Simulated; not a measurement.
# ReN2F6, r2SCAN: a self-consistent calculation at fixed positions

Program: an electronic-structure code (development build), plane waves with its own PAW datasets. The cell is disordered. It was generated, and needn't be a real material.

## Input

Lengths are in Å, energies in eV and positions fractional. Keys for the starting density, mixing and convergence are left out.

```yaml
crystal:
  lattice:
    - [5.719994, 0.337101, -0.815466]
    - [-0.981855, 5.289135, 0.916676]
    - [-0.206651, -0.118479, 5.167643]
  atoms:
    - { symbol: Re, position: [0.064712, 0.942867, 0.028092] }
    - { symbol: "N", position: [0.616544, 0.028251, 0.279219] }
    - { symbol: "N", position: [0.468977, 0.454531, 0.204714] }
    - { symbol: F, position: [0.316814, 0.154221, 0.545843] }
    - { symbol: F, position: [0.267048, 0.58905, 0.520858] }
    - { symbol: F, position: [0.816911, 0.687649, 0.529484] }
    - { symbol: F, position: [0.716762, 0.268685, 0.64739] }
    - { symbol: F, position: [0.537474, 0.846949, 0.769581] }
    - { symbol: F, position: [0.895178, 0.402259, 0.261026] }
kpoints:
  mp_grid: { grid: [3, 4, 4], shift: [0.0, 0.0, 0.5] }
magnetization:
  spin_polarized: false
scf:
  occupations: { method: fermi_dirac, width: 0.0207 }
  lower_state_search: "off"
hamiltonian:
  pseudopotentials: { kind: paw }
  xc: r2scan
basis:
  ecutwfc: 500
```

## Result

- Free energy: -16469.5459 eV per cell, -1829.9495 eV per atom (its zero depends on the PAW datasets)
- Energy extrapolated to zero smearing: -16469.5339 eV per cell
- Valence electrons: 67
- k-points at the start of the run: 24
- Spin: not polarised

Electrons near each atom are the smooth valence density's integral over a sphere (radii in Å: Re 1.40, N 1.02, F 0.96). The spheres may overlap, only waves up to 11 Å⁻¹ are summed, and the values aren't ionic charges.

| Atom | Electrons |
|---|---|
| Re 1 | 12.42 |
| N 2 | 3.86 |
| N 3 | 3.84 |
| F 4 | 6.44 |
| F 5 | 6.40 |
| F 6 | 6.42 |
| F 7 | 6.40 |
| F 8 | 6.41 |
| F 9 | 6.43 |

Long-wave Fourier components of the smooth valence density, as its integral over the cell times exp(-iG·r), in electrons:

| h k l | d, Å | Re | Im |
|---|---|---|---|
| 1 0 0 | 5.650 | 0.31 | 2.79 |
| 0 1 0 | 5.354 | 4.31 | 1.38 |
| 0 0 1 | 5.044 | -10.9 | -0.97 |
| 1 -1 0 | 4.144 | -1.56 | -6.11 |
| 1 0 -1 | 4.110 | 8.96 | 5.19 |
| 0 1 1 | 3.935 | 8.08 | 9.56 |
| 1 1 0 | 3.671 | 1.99 | -1.44 |
| 1 -1 -1 | 3.616 | 9.52 | -0.22 |
| 1 0 1 | 3.491 | 7.84 | -9.27 |
| 0 1 -1 | 3.454 | 16.3 | -2.12 |
| 1 1 -1 | 2.992 | 11.2 | -1.88 |
| 1 1 1 | 2.945 | 13.4 | -6.44 |
| 1 -1 1 | 2.904 | 3.83 | -1.42 |
| 2 0 0 | 2.825 | -2.69 | 2.30 |

This state isn't known to be the ground state.
